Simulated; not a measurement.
# Cs2WKF6, a composed functional: a self-consistent calculation at fixed positions

Program: an electronic-structure code (development build), plane waves with its own PAW datasets. The cell is a known structure type with other elements put in, at an estimated volume. It was generated, and needn't be a real material.

## Input

Lengths are in Å, energies in eV and positions fractional. Keys for the starting density, mixing and convergence are left out.

```yaml
crystal:
  lattice:
    - [0.0, 4.577882, 4.577882]
    - [4.577882, 0.0, 4.577882]
    - [4.577882, 4.577882, 0.0]
  atoms:
    - { symbol: Cs, position: [0.25, 0.25, 0.25] }
    - { symbol: Cs, position: [0.75, 0.75, 0.75] }
    - { symbol: W, position: [0.0, 0.0, 0.0] }
    - { symbol: K, position: [0.5, 0.5, 0.5] }
    - { symbol: F, position: [0.784, 0.216, 0.216] }
    - { symbol: F, position: [0.216, 0.784, 0.216] }
    - { symbol: F, position: [0.216, 0.784, 0.784] }
    - { symbol: F, position: [0.784, 0.216, 0.784] }
    - { symbol: F, position: [0.216, 0.216, 0.784] }
    - { symbol: F, position: [0.784, 0.784, 0.216] }
kpoints:
  mp_grid: { grid: [4, 4, 4], shift: [0.0, 0.0, 0.0] }
magnetization:
  spin_polarized: false
scf:
  occupations: { method: fermi_dirac }
  lower_state_search: "off"
hamiltonian:
  pseudopotentials: { kind: paw }
  xc:
    exchange: { pbe: { weight: 1.0, kappa: 1.021, mu: 0.1282 } }
    correlation: pbe
basis:
  ecutwfc: 420
```

## Result

- Free energy: -27734.4367 eV per cell, -2773.4437 eV per atom (its zero depends on the PAW datasets)
- Energy extrapolated to zero smearing: -27734.2390 eV per cell
- Valence electrons: 83
- k-points at the start of the run: 8
- Spin: not polarised

Electrons near each atom are the smooth valence density's integral over a sphere (radii in Å: Cs 1.40, W 1.40, K 1.40, F 0.96). The spheres may overlap, only waves up to 11 Å⁻¹ are summed, and the values aren't ionic charges.

| Atom | Electrons |
|---|---|
| Cs 1 | 6.70 |
| Cs 2 | 6.70 |
| W 3 | 13.19 |
| K 4 | 7.89 |
| F 5 | 6.74 |
| F 6 | 6.74 |
| F 7 | 6.74 |
| F 8 | 6.74 |
| F 9 | 6.74 |
| F 10 | 6.74 |

Long-wave Fourier components of the smooth valence density, as its integral over the cell times exp(-iG·r), in electrons:

| h k l | d, Å | Re | Im |
|---|---|---|---|
| 0 0 1 | 5.286 | 12.2 | 0.00 |
| 0 1 0 | 5.286 | 12.2 | 0.00 |
| 1 0 0 | 5.286 | 12.2 | 0.00 |
| 1 1 1 | 5.286 | 12.2 | 0.00 |
| 0 1 1 | 4.578 | 20.1 | 0.00 |
| 1 0 1 | 4.578 | 20.1 | 0.00 |
| 1 1 0 | 4.578 | 20.1 | 0.00 |
| 0 1 -1 | 3.237 | 10.8 | 0.00 |
| 1 0 -1 | 3.237 | 10.8 | 0.00 |
| 1 1 2 | 3.237 | 10.8 | 0.00 |
| 1 2 1 | 3.237 | 10.8 | 0.00 |
| 1 -1 0 | 3.237 | 10.8 | 0.00 |
| 2 1 1 | 3.237 | 10.8 | 0.00 |
| 0 1 2 | 2.761 | 0.17 | 0.00 |

This state isn't known to be the ground state.
